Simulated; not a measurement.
# Cl6Sc2Cs2, PBE +U: a self-consistent calculation at fixed positions

Program: an electronic-structure code (development build), plane waves with its own PAW datasets. The cell is strained, with displaced atoms. It was generated, and needn't be a real material.

## Input

Lengths are in Å, energies in eV and positions fractional. Keys for the starting density, mixing and convergence are left out.

```yaml
crystal:
  lattice:
    - [7.421069, -0.031432, 0.003004]
    - [-3.737755, 6.450287, -0.001914]
    - [0.00247, -0.000391, 6.119615]
  atoms:
    - { symbol: Cl, position: [0.168864, 0.847975, 0.22489] }
    - { symbol: Cl, position: [0.33144, 0.146751, 0.720332] }
    - { symbol: Cl, position: [0.168012, 0.341885, 0.248168] }
    - { symbol: Cl, position: [0.852081, 0.189031, 0.761144] }
    - { symbol: Cl, position: [0.701544, 0.855115, 0.259043] }
    - { symbol: Cl, position: [0.818387, 0.686126, 0.756848] }
    - { symbol: Sc, position: [0.999367, 0.991585, 0.03124] }
    - { symbol: Sc, position: [0.992446, 0.005769, 0.464027] }
    - { symbol: Cs, position: [0.325638, 0.679599, 0.745048] }
    - { symbol: Cs, position: [0.664482, 0.329194, 0.252527] }
kpoints:
  mp_grid: { grid: [3, 3, 3], shift: [0.5, 0.0, 0.0] }
magnetization:
  spin_polarized: false
scf:
  occupations: { method: fermi_dirac }
  lower_state_search: "off"
hamiltonian:
  pseudopotentials: { kind: paw }
  xc: pbe
  hubbard:
    projectors: all-electron-ortho-atomic
    sites: [{ species: Sc, l: d, u_eff: 5.87 }]
basis:
  ecutwfc: 420
```

## Result

- Free energy: -22102.0011 eV per cell, -2210.2001 eV per atom (its zero depends on the PAW datasets)
- Energy extrapolated to zero smearing: -22102.0011 eV per cell
- Valence electrons: 82
- k-points at the start of the run: 14
- Spin: not polarised

Electrons near each atom are the smooth valence density's integral over a sphere (radii in Å: Cl 1.28, Sc 1.40, Cs 1.40). The spheres may overlap, only waves up to 11 Å⁻¹ are summed, and the values aren't ionic charges.

| Atom | Electrons |
|---|---|
| Cl 1 | 6.34 |
| Cl 2 | 6.25 |
| Cl 3 | 6.29 |
| Cl 4 | 6.25 |
| Cl 5 | 6.43 |
| Cl 6 | 6.27 |
| Sc 7 | 9.77 |
| Sc 8 | 9.77 |
| Cs 9 | 6.68 |
| Cs 10 | 6.68 |

Eigenvalues of the Hubbard occupation matrices (for one spin):

- Sc 7 3d: 0.04 0.05 0.12 0.13 0.53
- Sc 8 3d: 0.04 0.05 0.10 0.14 0.53

Long-wave Fourier components of the smooth valence density, as its integral over the cell times exp(-iG·r), in electrons:

| h k l | d, Å | Re | Im |
|---|---|---|---|
| 1 -1 0 | 6.452 | 18.2 | -0.12 |
| 0 1 0 | 6.434 | 20.1 | 0.02 |
| 1 0 0 | 6.405 | 19.5 | 0.58 |
| 0 0 1 | 6.120 | -0.02 | -3.77 |
| 1 -1 1 | 4.442 | -0.89 | -5.29 |
| 1 -1 -1 | 4.439 | -0.56 | 3.29 |
| 0 1 -1 | 4.435 | 1.08 | 5.20 |
| 0 1 1 | 4.434 | -1.34 | -1.85 |
| 1 0 1 | 4.426 | 2.17 | -3.92 |
| 1 0 -1 | 4.423 | 0.83 | 4.01 |
| 1 -2 0 | 3.728 | 14.5 | -3.49 |
| 2 -1 0 | 3.710 | 14.2 | 4.94 |
| 1 1 0 | 3.700 | 14.4 | 0.30 |
| 2 -2 0 | 3.226 | 0.06 | -0.14 |

This state isn't known to be the ground state.
